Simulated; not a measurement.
# Nb2As2O8, r2SCAN: a self-consistent calculation at fixed positions

Program: an electronic-structure code (development build), plane waves with its own PAW datasets. The cell is a known structure type with other elements put in, at an estimated volume. It was generated, and needn't be a real material.

## Input

Lengths are in Å, energies in eV and positions fractional. Keys for the starting density, mixing and convergence are left out.

```yaml
crystal:
  lattice:
    - [4.561148, 0.0, 0.0]
    - [0.0, 6.623075, 0.0]
    - [-0.479281, 0.0, 4.383328]
  atoms:
    - { symbol: Nb, position: [0.14343, 0.25, 0.1675] }
    - { symbol: Nb, position: [0.85657, 0.75, 0.8325] }
    - { symbol: As, position: [0.3736, 0.75, 0.3042] }
    - { symbol: As, position: [0.6264, 0.25, 0.6958] }
    - { symbol: O, position: [0.678, 0.75, 0.23] }
    - { symbol: O, position: [0.322, 0.25, 0.77] }
    - { symbol: O, position: [0.599, 0.25, 0.368] }
    - { symbol: O, position: [0.401, 0.75, 0.632] }
    - { symbol: O, position: [0.208, 0.579, 0.174] }
    - { symbol: O, position: [0.792, 0.079, 0.826] }
    - { symbol: O, position: [0.792, 0.421, 0.826] }
    - { symbol: O, position: [0.208, 0.921, 0.174] }
kpoints:
  mp_grid: { grid: [4, 3, 4], shift: [0.5, 0.5, 0.5] }
magnetization:
  spin_polarized: false
scf:
  occupations: { method: fermi_dirac, width: 0.0565 }
  lower_state_search: "off"
hamiltonian:
  pseudopotentials: { kind: paw }
  xc: r2scan
basis:
  ecutwfc: 500
```

## Result

- Free energy: -23386.7694 eV per cell, -1948.8975 eV per atom (its zero depends on the PAW datasets)
- Energy extrapolated to zero smearing: -23386.7218 eV per cell
- Valence electrons: 104
- k-points at the start of the run: 16
- Spin: not polarised

Electrons near each atom are the smooth valence density's integral over a sphere (radii in Å: Nb 1.40, As 1.40, O 0.95). The spheres may overlap, only waves up to 11 Å⁻¹ are summed, and the values aren't ionic charges.

| Atom | Electrons |
|---|---|
| Nb 1 | 11.27 |
| Nb 2 | 11.27 |
| As 3 | 21.74 |
| As 4 | 21.74 |
| O 5 | 6.26 |
| O 6 | 6.26 |
| O 7 | 6.29 |
| O 8 | 6.29 |
| O 9 | 6.29 |
| O 10 | 6.29 |
| O 11 | 6.29 |
| O 12 | 6.29 |

Long-wave Fourier components of the smooth valence density, as its integral over the cell times exp(-iG·r), in electrons:

| h k l | d, Å | Re | Im |
|---|---|---|---|
| 1 0 0 | 4.534 | -13.1 | 0.00 |
| 0 0 1 | 4.383 | 5.16 | 0.00 |
| 1 1 0 | 3.741 | 8.95 | 0.00 |
| 1 -1 0 | 3.741 | -8.95 | 0.00 |
| 0 1 1 | 3.655 | 17.7 | 0.00 |
| 0 1 -1 | 3.655 | -17.7 | 0.00 |
| 1 0 -1 | 3.338 | 44.3 | 0.00 |
| 0 2 0 | 3.312 | -44.2 | 0.00 |
| 1 0 1 | 2.993 | -10.5 | 0.00 |
| 1 1 -1 | 2.981 | 5.90 | 0.00 |
| 1 -1 -1 | 2.981 | -5.90 | 0.00 |
| 1 1 1 | 2.728 | -25.3 | 0.00 |
| 1 -1 1 | 2.728 | 25.3 | 0.00 |
| 1 2 0 | 2.674 | 18.5 | 0.00 |

This state isn't known to be the ground state.
